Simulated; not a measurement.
# Ti2Cd, r2SCANh: a self-consistent calculation at fixed positions

Program: an electronic-structure code (development build), plane waves with its own PAW datasets. The cell is strained, with displaced atoms. It was generated, and needn't be a real material.

## Input

Lengths are in Å, energies in eV and positions fractional. Keys for the starting density, mixing and convergence are left out.

```yaml
crystal:
  lattice:
    - [0.004019, 2.930612, 0.013766]
    - [2.946783, 0.004019, -0.000869]
    - [1.477437, 1.435075, -6.904713]
  atoms:
    - { symbol: Ti, position: [0.342606, 0.28436, 0.366682], spin: 1.0 }
    - { symbol: Ti, position: [0.71293, 0.694392, 0.624109], spin: 1.0 }
    - { symbol: Cd, position: [0.031642, 0.992248, 0.003462] }
kpoints:
  mp_grid: { grid: [4, 4, 2], shift: [0, 0, 0] }
magnetization:
  spin_polarized: true
scf:
  occupations: { method: cold, width: 0.171 }
hamiltonian:
  pseudopotentials: { kind: paw }
  xc: r2scanh
basis:
  ecutwfc: 500
```

## Result

The hybrid ran on the mesh above. Its free energy and density were then corrected to a 6×6×3 mesh, by adding the change that an r2SCAN run showed between the two meshes.

- Free energy: -13275.5773 eV per cell, -4425.1924 eV per atom (its zero depends on the PAW datasets)
- Valence electrons: 44
- k-points at the start of the run: 20
- Spin: collinear, with every site's spin moment under 0.01 μB

Electrons near each atom are the smooth valence density's integral over a sphere (radii in Å: Ti 1.40, Cd 1.40). The spheres may overlap, only waves up to 11 Å⁻¹ are summed, and the values aren't ionic charges.

| Atom | Electrons |
|---|---|
| Ti 1 | 10.84 |
| Ti 2 | 10.83 |
| Cd 3 | 18.78 |

Long-wave Fourier components of the smooth valence density, as its integral over the cell times exp(-iG·r), in electrons:

| h k l | d, Å | Re | Im |
|---|---|---|---|
| 0 0 1 | 6.911 | 3.50 | -0.83 |
| 0 0 2 | 3.455 | 14.2 | -0.67 |
| 0 1 1 | 2.882 | 6.17 | -0.31 |
| 0 1 0 | 2.882 | 9.29 | 0.38 |
| 1 0 0 | 2.872 | 7.43 | -1.64 |
| 1 0 1 | 2.861 | 7.41 | -2.07 |
| 1 0 -1 | 2.483 | 22.5 | -4.33 |
| 0 1 2 | 2.483 | 23.3 | 1.52 |
| 0 1 -1 | 2.482 | 22.2 | 1.22 |
| 1 0 2 | 2.462 | 22.3 | -4.06 |
| 0 0 3 | 2.304 | 19.1 | 0.02 |
| 1 1 1 | 2.081 | 19.5 | -2.45 |
| 1 -1 0 | 2.075 | 19.1 | -4.75 |
| 1 0 -2 | 2.020 | 0.74 | 0.57 |

This state isn't known to be the ground state.
